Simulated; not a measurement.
# CdCl, revPBE0: a self-consistent calculation at fixed positions

Program: an electronic-structure code (development build), plane waves with its own PAW datasets. The cell is a known structure type with other elements put in, then strained and with its atoms displaced. It was generated, and needn't be a real material.

## Input

Lengths are in Å, energies in eV and positions fractional. Keys for the starting density, mixing and convergence are left out.

```yaml
crystal:
  lattice:
    - [0.00303, 2.900134, 2.888424]
    - [2.881051, 0.004586, 2.886868]
    - [2.892428, 2.909955, -0.006791]
  atoms:
    - { symbol: Cd, position: [0.058734, 0.968607, 0.988094] }
    - { symbol: Cl, position: [0.527436, 0.431424, 0.560308] }
kpoints:
  mp_grid: { grid: [3, 3, 3], shift: [0, 0, 0] }
magnetization:
  spin_polarized: false
scf:
  occupations: { method: fermi_dirac }
hamiltonian:
  pseudopotentials: { kind: paw }
  xc: revpbe0
basis:
  ecutwfc: 420
```

## Result

The hybrid ran on the mesh above. Its free energy and density were then corrected to a 5×5×5 mesh, by adding the change that a revPBE run showed between the two meshes.

- Free energy: -9344.8062 eV per cell, -4672.4031 eV per atom (its zero depends on the PAW datasets)
- Valence electrons: 27
- k-points at the start of the run: 14
- Spin: not polarised

Electrons near each atom are the smooth valence density's integral over a sphere (radii in Å: Cd 1.40, Cl 1.28). The spheres may overlap, only waves up to 11 Å⁻¹ are summed, and the values aren't ionic charges.

| Atom | Electrons |
|---|---|
| Cd 1 | 18.54 |
| Cl 2 | 6.21 |

Long-wave Fourier components of the smooth valence density, as its integral over the cell times exp(-iG·r), in electrons:

| h k l | d, Å | Re | Im |
|---|---|---|---|
| 0 0 1 | 3.351 | 10.6 | 2.56 |
| 1 1 1 | 3.341 | 10.3 | -0.91 |
| 1 0 0 | 3.336 | 9.43 | -4.49 |
| 0 1 0 | 3.334 | 10.4 | 1.14 |
| 1 0 1 | 2.903 | 15.5 | -5.58 |
| 1 1 0 | 2.891 | 16.1 | -1.38 |
| 0 1 1 | 2.885 | 15.9 | 3.68 |
| 1 1 2 | 2.051 | 10.9 | -0.94 |
| 0 1 -1 | 2.050 | 10.6 | 2.25 |
| 2 1 1 | 2.047 | 10.0 | -4.74 |
| 1 0 -1 | 2.045 | 10.1 | -3.80 |
| 1 -1 0 | 2.041 | 9.27 | -5.96 |
| 1 2 1 | 2.039 | 10.9 | 1.41 |
| 1 0 2 | 1.752 | 7.15 | -1.07 |

This state isn't known to be the ground state.
